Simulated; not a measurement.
# GeAu2Dy, PBE: a self-consistent calculation at fixed positions

Program: an electronic-structure code (development build), plane waves with its own PAW datasets. The cell is a known structure type with other elements put in, then strained and with its atoms displaced. It was generated, and needn't be a real material.

## Input

Lengths are in Å, energies in eV and positions fractional. Keys for the starting density, mixing and convergence are left out.

```yaml
crystal:
  lattice:
    - [0.04459, 3.38256, 3.287626]
    - [3.291878, 0.108742, 3.223473]
    - [3.402129, 3.428659, -0.001509]
  atoms:
    - { symbol: Ge, position: [0.968044, 0.065519, 0.976511] }
    - { symbol: Au, position: [0.262455, 0.197061, 0.262138] }
    - { symbol: Au, position: [0.736059, 0.783814, 0.704575] }
    - { symbol: Dy, position: [0.544784, 0.502733, 0.463667] }
kpoints:
  mp_grid: { grid: [5, 5, 5], shift: [0.5, 0.5, 0.0] }
magnetization:
  spin_polarized: false
scf:
  occupations: { method: fermi_dirac }
  lower_state_search: "off"
hamiltonian:
  pseudopotentials: { kind: paw }
  xc: pbe
basis:
  ecutwfc: 420
```

## Result

- Free energy: -41196.5589 eV per cell, -10299.1397 eV per atom (its zero depends on the PAW datasets)
- Energy extrapolated to zero smearing: -41196.1766 eV per cell
- Valence electrons: 72
- k-points at the start of the run: 63
- Spin: not polarised

Electrons near each atom are the smooth valence density's integral over a sphere (radii in Å: Ge 1.40, Au 1.40, Dy 1.40). The spheres may overlap, only waves up to 11 Å⁻¹ are summed, and the values aren't ionic charges.

| Atom | Electrons |
|---|---|
| Ge 1 | 12.92 |
| Au 2 | 18.03 |
| Au 3 | 18.04 |
| Dy 4 | 18.25 |

Long-wave Fourier components of the smooth valence density, as its integral over the cell times exp(-iG·r), in electrons:

| h k l | d, Å | Re | Im |
|---|---|---|---|
| 0 0 1 | 3.881 | -8.65 | -2.28 |
| 1 1 1 | 3.878 | -4.11 | 0.31 |
| 1 0 0 | 3.813 | -5.76 | 6.26 |
| 0 1 0 | 3.714 | 2.74 | -3.59 |
| 1 0 1 | 3.348 | -1.32 | 0.05 |
| 0 1 1 | 3.321 | -1.90 | -3.96 |
| 1 1 0 | 3.255 | -1.90 | -7.68 |
| 1 1 2 | 2.415 | 36.5 | 7.34 |
| 2 1 1 | 2.357 | 35.6 | 0.68 |
| 1 0 -1 | 2.349 | 35.0 | -6.39 |
| 0 1 -1 | 2.311 | 32.4 | -7.44 |
| 1 -1 0 | 2.305 | 32.7 | 1.09 |
| 1 2 1 | 2.301 | 33.5 | -0.73 |
| 2 1 2 | 2.046 | -5.31 | 2.16 |

This state isn't known to be the ground state.
